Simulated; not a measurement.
# Mo2Ir4, a composed functional: a self-consistent calculation at fixed positions

Program: an electronic-structure code (development build), plane waves with its own PAW datasets. The cell is a known structure type with other elements put in, at an estimated volume. It was generated, and needn't be a real material.

## Input

Lengths are in Å, energies in eV and positions fractional. Keys for the starting density, mixing and convergence are left out.

```yaml
crystal:
  lattice:
    - [0.0, 3.524417, 3.524417]
    - [3.524417, 0.0, 3.524417]
    - [3.524417, 3.524417, 0.0]
  atoms:
    - { symbol: Mo, position: [0.0, 0.0, 0.0] }
    - { symbol: Mo, position: [0.25, 0.25, 0.25] }
    - { symbol: Ir, position: [0.625, 0.625, 0.625] }
    - { symbol: Ir, position: [0.125, 0.625, 0.625] }
    - { symbol: Ir, position: [0.625, 0.625, 0.125] }
    - { symbol: Ir, position: [0.625, 0.125, 0.625] }
kpoints:
  mp_grid: { grid: [5, 5, 5], shift: [0.0, 0.0, 0.0] }
magnetization:
  spin_polarized: false
scf:
  occupations: { method: fermi_dirac }
  lower_state_search: "off"
hamiltonian:
  pseudopotentials: { kind: paw }
  xc: { exchange: r2scan, correlation: pbesol }
basis:
  ecutwfc: 500
```

## Result

- Free energy: -57795.5688 eV per cell, -9632.5948 eV per atom (its zero depends on the PAW datasets)
- Energy extrapolated to zero smearing: -57795.4747 eV per cell
- Valence electrons: 96
- k-points at the start of the run: 10
- Spin: not polarised

Electrons near each atom are the smooth valence density's integral over a sphere (radii in Å: Mo 1.40, Ir 1.40). The spheres may overlap, only waves up to 11 Å⁻¹ are summed, and the values aren't ionic charges.

| Atom | Electrons |
|---|---|
| Mo 1 | 12.52 |
| Mo 2 | 12.52 |
| Ir 3 | 16.67 |
| Ir 4 | 16.67 |
| Ir 5 | 16.67 |
| Ir 6 | 16.67 |

Long-wave Fourier components of the smooth valence density, as its integral over the cell times exp(-iG·r), in electrons:

| h k l | d, Å | Re | Im |
|---|---|---|---|
| 0 0 1 | 4.070 | -7.85 | 7.85 |
| 0 1 0 | 4.070 | -7.85 | 7.85 |
| 1 0 0 | 4.070 | -7.85 | 7.85 |
| 1 1 1 | 4.070 | -7.85 | -7.85 |
| 0 1 -1 | 2.492 | 12.2 | 0.00 |
| 1 0 -1 | 2.492 | 12.2 | 0.00 |
| 1 1 2 | 2.492 | 12.2 | 0.00 |
| 1 -1 0 | 2.492 | 12.2 | 0.00 |
| 1 2 1 | 2.492 | 12.2 | 0.00 |
| 2 1 1 | 2.492 | 12.2 | 0.00 |
| 0 1 2 | 2.125 | 13.8 | 13.8 |
| 0 2 1 | 2.125 | 13.8 | 13.8 |
| 1 0 2 | 2.125 | 13.8 | 13.8 |
| 1 1 -1 | 2.125 | 13.8 | -13.8 |

This state isn't known to be the ground state.
